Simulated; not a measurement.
# SbO6EuBa2, a composed functional: a self-consistent calculation at fixed positions

Program: an electronic-structure code (development build), plane waves with its own PAW datasets. The cell is strained, with displaced atoms. It was generated, and needn't be a real material.

## Input

Lengths are in Å, energies in eV and positions fractional. Keys for the starting density, mixing and convergence are left out.

```yaml
crystal:
  lattice:
    - [0.088322, 4.138167, 4.245742]
    - [4.547996, -0.000384, 4.334449]
    - [4.374136, 4.053014, 0.173475]
  atoms:
    - { symbol: Sb, position: [0.998236, 0.999582, 0.001188] }
    - { symbol: O, position: [0.770449, 0.227058, 0.242884] }
    - { symbol: O, position: [0.231234, 0.76838, 0.222972] }
    - { symbol: O, position: [0.240156, 0.764702, 0.757998] }
    - { symbol: O, position: [0.777519, 0.240875, 0.763664] }
    - { symbol: O, position: [0.246411, 0.231969, 0.755955] }
    - { symbol: O, position: [0.761357, 0.767013, 0.227549] }
    - { symbol: Eu, position: [0.505778, 0.491383, 0.495892] }
    - { symbol: Ba, position: [0.257388, 0.255456, 0.243635] }
    - { symbol: Ba, position: [0.752245, 0.745668, 0.754925] }
kpoints:
  mp_grid: { grid: [4, 4, 4], shift: [0.0, 0.5, 0.0] }
magnetization:
  spin_polarized: false
scf:
  occupations: { method: fermi_dirac, width: 0.0904 }
  lower_state_search: "off"
hamiltonian:
  pseudopotentials: { kind: paw }
  xc: { exchange: { rpw86: 0.5, slater: 0.5 }, correlation: pbesol }
total_charge: 1
basis:
  ecutwfc: 420
```

## Result

- Free energy: -30216.4457 eV per cell, -3021.6446 eV per atom (its zero depends on the PAW datasets)
- Energy extrapolated to zero smearing: -30216.0933 eV per cell
- Valence electrons: 87
- k-points at the start of the run: 32
- Spin: not polarised

Electrons near each atom are the smooth valence density's integral over a sphere (radii in Å: Sb 1.40, O 0.95, Eu 1.40, Ba 1.40). The spheres may overlap, only waves up to 11 Å⁻¹ are summed, and the values aren't ionic charges.

| Atom | Electrons |
|---|---|
| Sb 1 | 14.07 |
| O 2 | 5.61 |
| O 3 | 5.71 |
| O 4 | 5.57 |
| O 5 | 5.71 |
| O 6 | 5.64 |
| O 7 | 5.65 |
| Eu 8 | 14.87 |
| Ba 9 | 7.30 |
| Ba 10 | 7.30 |

Long-wave Fourier components of the smooth valence density, as its integral over the cell times exp(-iG·r), in electrons:

| h k l | d, Å | Re | Im |
|---|---|---|---|
| 1 1 1 | 4.983 | 2.23 | -0.51 |
| 0 1 0 | 4.979 | 1.59 | -0.65 |
| 1 0 0 | 4.856 | 1.47 | 0.50 |
| 0 0 1 | 4.724 | 1.85 | -0.30 |
| 0 1 1 | 4.410 | 22.7 | 1.41 |
| 1 1 0 | 4.197 | 22.5 | 0.28 |
| 1 0 1 | 4.095 | 22.7 | -0.05 |
| 1 2 1 | 3.138 | 17.2 | -0.05 |
| 1 -1 0 | 3.033 | 16.6 | -0.72 |
| 1 1 2 | 2.970 | 16.2 | 1.10 |
| 2 1 1 | 2.962 | 16.2 | -0.26 |
| 1 0 -1 | 2.951 | 15.8 | -0.32 |
| 0 1 -1 | 2.900 | 15.6 | 1.59 |
| 0 2 1 | 2.685 | -1.23 | -1.21 |

This state isn't known to be the ground state.
